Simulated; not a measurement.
# Tl2Ni2Ca, a composed functional: a self-consistent calculation at fixed positions

Program: an electronic-structure code (development build), plane waves with its own PAW datasets. The cell is a known structure type with other elements put in, at an estimated volume. It was generated, and needn't be a real material.

## Input

Lengths are in Å, energies in eV and positions fractional. Keys for the starting density, mixing and convergence are left out.

```yaml
crystal:
  lattice:
    - [4.273962, 0.0, 0.0]
    - [-2.136981, 3.701362, 0.0]
    - [0.0, 0.0, 6.992518]
  atoms:
    - { symbol: Tl, position: [0.3333, 0.6667, 0.2382], spin: 0.0 }
    - { symbol: Tl, position: [0.6667, 0.3333, 0.7618], spin: 0.0 }
    - { symbol: Ni, position: [0.3333, 0.6667, 0.6331], spin: 2.0 }
    - { symbol: Ni, position: [0.6667, 0.3333, 0.3669], spin: -2.0 }
    - { symbol: Ca, position: [0.0, 0.0, 0.0], spin: 0.0 }
kpoints:
  mp_grid: { grid: [5, 5, 3], shift: [0, 0, 0] }
magnetization:
  spin_polarized: true
scf:
  occupations: { method: fermi_dirac, width: 0.0143 }
hamiltonian:
  pseudopotentials: { kind: paw }
  xc:
    exchange: hjs_pbesol
    correlation: pbesol
    exx: { coeff: 0.303, omega: 0.179 }
basis:
  ecutwfc: 420
```

## Result

- Free energy: -36123.3810 eV per cell, -7224.6762 eV per atom (its zero depends on the PAW datasets)
- Energy extrapolated to zero smearing: -36123.3806 eV per cell
- Valence electrons: 72
- k-points at the start of the run: 24
- Spin: collinear
- Total spin moment of the cell: about 0.4 μB

Electrons near each atom are the smooth valence density's integral over a sphere (radii in Å: Tl 1.40, Ni 1.38, Ca 1.40). The spheres may overlap, only waves up to 11 Å⁻¹ are summed, and the values aren't ionic charges. The spin moments are the program's own, from other spheres that don't overlap.

| Atom | Electrons | Spin moment, μB |
|---|---|---|
| Tl 1 | 11.53 | 0.03 |
| Tl 2 | 11.53 | 0.01 |
| Ni 3 | 17.36 | 1.03 |
| Ni 4 | 17.36 | -0.97 |
| Ca 5 | 8.53 | 0.04 |

Long-wave Fourier components of the smooth valence density, as its integral over the cell times exp(-iG·r), in electrons:

| h k l | d, Å | Re | Im |
|---|---|---|---|
| 0 0 1 | 6.992 | -12.4 | 0.01 |
| 0 1 0 | 3.701 | -16.7 | 0.02 |
| 1 0 0 | 3.701 | -16.7 | -0.01 |
| 1 -1 0 | 3.701 | -16.7 | 0.01 |
| 0 0 2 | 3.496 | -12.5 | 0.03 |
| 0 1 1 | 3.271 | 9.52 | -0.04 |
| 0 1 -1 | 3.271 | 20.0 | 0.00 |
| 1 0 1 | 3.271 | 19.9 | 0.00 |
| 1 0 -1 | 3.271 | 9.56 | -0.03 |
| 1 -1 1 | 3.271 | 9.58 | 0.01 |
| 1 -1 -1 | 3.271 | 20.0 | 0.01 |
| 0 1 2 | 2.542 | 34.5 | 0.03 |
| 0 1 -2 | 2.542 | -11.3 | 0.10 |
| 1 0 2 | 2.542 | -11.2 | 0.03 |

This state isn't known to be the ground state.
